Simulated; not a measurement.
# Sn2Lu2Pd4, r2SCAN: a self-consistent calculation at fixed positions

Program: an electronic-structure code (development build), plane waves with its own PAW datasets. The cell is strained, with displaced atoms. It was generated, and needn't be a real material.

## Input

Lengths are in Å, energies in eV and positions fractional. Keys for the starting density, mixing and convergence are left out.

```yaml
crystal:
  lattice:
    - [-6.662978, 3.539616, 3.083391]
    - [3.431451, -0.053161, 3.336478]
    - [3.239532, 3.216944, 0.138758]
  atoms:
    - { symbol: Sn, position: [0.270083, 0.754343, 0.734946] }
    - { symbol: Sn, position: [0.749983, 0.252268, 0.24574] }
    - { symbol: Lu, position: [0.988096, 0.019007, 0.988838] }
    - { symbol: Lu, position: [0.496376, 0.502822, 0.492005] }
    - { symbol: Pd, position: [0.120963, 0.378106, 0.385647] }
    - { symbol: Pd, position: [0.627364, 0.891367, 0.887684] }
    - { symbol: Pd, position: [0.359616, 0.111362, 0.130558] }
    - { symbol: Pd, position: [0.870356, 0.64287, 0.61364] }
kpoints:
  mp_grid: { grid: [3, 5, 5], shift: [0.5, 0.0, 0.0] }
magnetization:
  spin_polarized: false
scf:
  occupations: { method: fermi_dirac, width: 0.0164 }
  lower_state_search: "off"
hamiltonian:
  pseudopotentials: { kind: paw }
  xc: r2scan
basis:
  ecutwfc: 500
```

## Result

- Free energy: -69514.1638 eV per cell, -8689.2705 eV per atom (its zero depends on the PAW datasets)
- Energy extrapolated to zero smearing: -69514.1629 eV per cell
- Valence electrons: 150
- k-points at the start of the run: 38
- Spin: not polarised

Electrons near each atom are the smooth valence density's integral over a sphere (radii in Å: Sn 1.40, Lu 1.40, Pd 1.40). The spheres may overlap, only waves up to 11 Å⁻¹ are summed, and the values aren't ionic charges.

| Atom | Electrons |
|---|---|
| Sn 1 | 12.44 |
| Sn 2 | 12.42 |
| Lu 3 | 23.04 |
| Lu 4 | 23.02 |
| Pd 5 | 17.43 |
| Pd 6 | 17.52 |
| Pd 7 | 17.50 |
| Pd 8 | 17.46 |

Long-wave Fourier components of the smooth valence density, as its integral over the cell times exp(-iG·r), in electrons:

| h k l | d, Å | Re | Im |
|---|---|---|---|
| 1 0 0 | 7.652 | -0.33 | 1.04 |
| 1 -1 -1 | 4.013 | 0.81 | 2.68 |
| 0 1 0 | 3.973 | 2.75 | -0.95 |
| 1 -1 0 | 3.915 | 19.3 | 5.49 |
| 0 0 1 | 3.871 | -1.60 | -0.85 |
| 0 1 1 | 3.837 | 23.1 | -1.35 |
| 2 0 0 | 3.826 | 16.2 | 5.96 |
| 1 0 -1 | 3.624 | 18.3 | 1.91 |
| 2 -1 -1 | 3.325 | 3.31 | -5.80 |
| 1 0 1 | 3.306 | 3.58 | 3.60 |
| 1 1 0 | 3.233 | 3.89 | -2.02 |
| 2 -1 0 | 3.142 | 1.92 | 3.96 |
| 1 1 1 | 3.045 | -1.60 | -0.66 |
| 2 0 -1 | 2.891 | 0.11 | -0.70 |

This state isn't known to be the ground state.
